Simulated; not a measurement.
# CoV2O4, PBE: a self-consistent calculation at fixed positions

Program: an electronic-structure code (development build), plane waves with its own PAW datasets. The cell is a known structure type with other elements put in, then strained and with its atoms displaced. It was generated, and needn't be a real material.

## Input

Lengths are in Å, energies in eV and positions fractional. Keys for the starting density, mixing and convergence are left out.

```yaml
crystal:
  lattice:
    - [0.002685, 2.698572, -0.021428]
    - [2.429979, -1.346887, -0.011801]
    - [0.324014, 0.072221, -9.021651]
  atoms:
    - { symbol: Co, position: [0.953949, 0.994633, 0.005328] }
    - { symbol: V, position: [0.958235, 0.904518, 0.738808] }
    - { symbol: V, position: [0.038059, 0.072642, 0.259248] }
    - { symbol: O, position: [0.336937, 0.693769, 0.641144] }
    - { symbol: O, position: [0.683915, 0.340189, 0.360348] }
    - { symbol: O, position: [0.330049, 0.654903, 0.109789] }
    - { symbol: O, position: [0.670373, 0.309753, 0.895227] }
kpoints:
  mp_grid: { grid: [7, 7, 2], shift: [0.5, 0.0, 0.0] }
magnetization:
  spin_polarized: false
scf:
  occupations: { method: fermi_dirac }
  lower_state_search: "off"
hamiltonian:
  pseudopotentials: { kind: paw }
  xc: pbe
basis:
  ecutwfc: 420
```

## Result

- Free energy: -13218.6781 eV per cell, -1888.3826 eV per atom (its zero depends on the PAW datasets)
- Energy extrapolated to zero smearing: -13218.5913 eV per cell
- Valence electrons: 67
- k-points at the start of the run: 50
- Spin: not polarised

Electrons near each atom are the smooth valence density's integral over a sphere (radii in Å: Co 1.39, V 1.40, O 0.95). The spheres may overlap, only waves up to 11 Å⁻¹ are summed, and the values aren't ionic charges.

| Atom | Electrons |
|---|---|
| Co 1 | 19.17 |
| V 2 | 14.28 |
| V 3 | 14.13 |
| O 4 | 5.93 |
| O 5 | 5.87 |
| O 6 | 5.97 |
| O 7 | 5.93 |

Long-wave Fourier components of the smooth valence density, as its integral over the cell times exp(-iG·r), in electrons:

| h k l | d, Å | Re | Im |
|---|---|---|---|
| 0 0 1 | 9.017 | 16.4 | -0.67 |
| 0 0 2 | 4.509 | -5.63 | -1.26 |
| 0 0 3 | 3.006 | 19.6 | -1.16 |
| 0 1 0 | 2.429 | 16.4 | 1.20 |
| 0 1 1 | 2.372 | 1.66 | -0.14 |
| 1 0 0 | 2.360 | 16.9 | 3.52 |
| 1 -1 0 | 2.357 | 15.4 | 2.24 |
| 0 1 -1 | 2.319 | 17.4 | -0.42 |
| 1 0 1 | 2.304 | 6.73 | 2.27 |
| 1 -1 -1 | 2.285 | 6.25 | 4.35 |
| 1 -1 1 | 2.276 | 12.2 | 2.07 |
| 1 0 -1 | 2.264 | 11.1 | 3.59 |
| 0 0 4 | 2.254 | 10.5 | -0.56 |
| 0 1 2 | 2.180 | 11.9 | -1.55 |

This state isn't known to be the ground state.
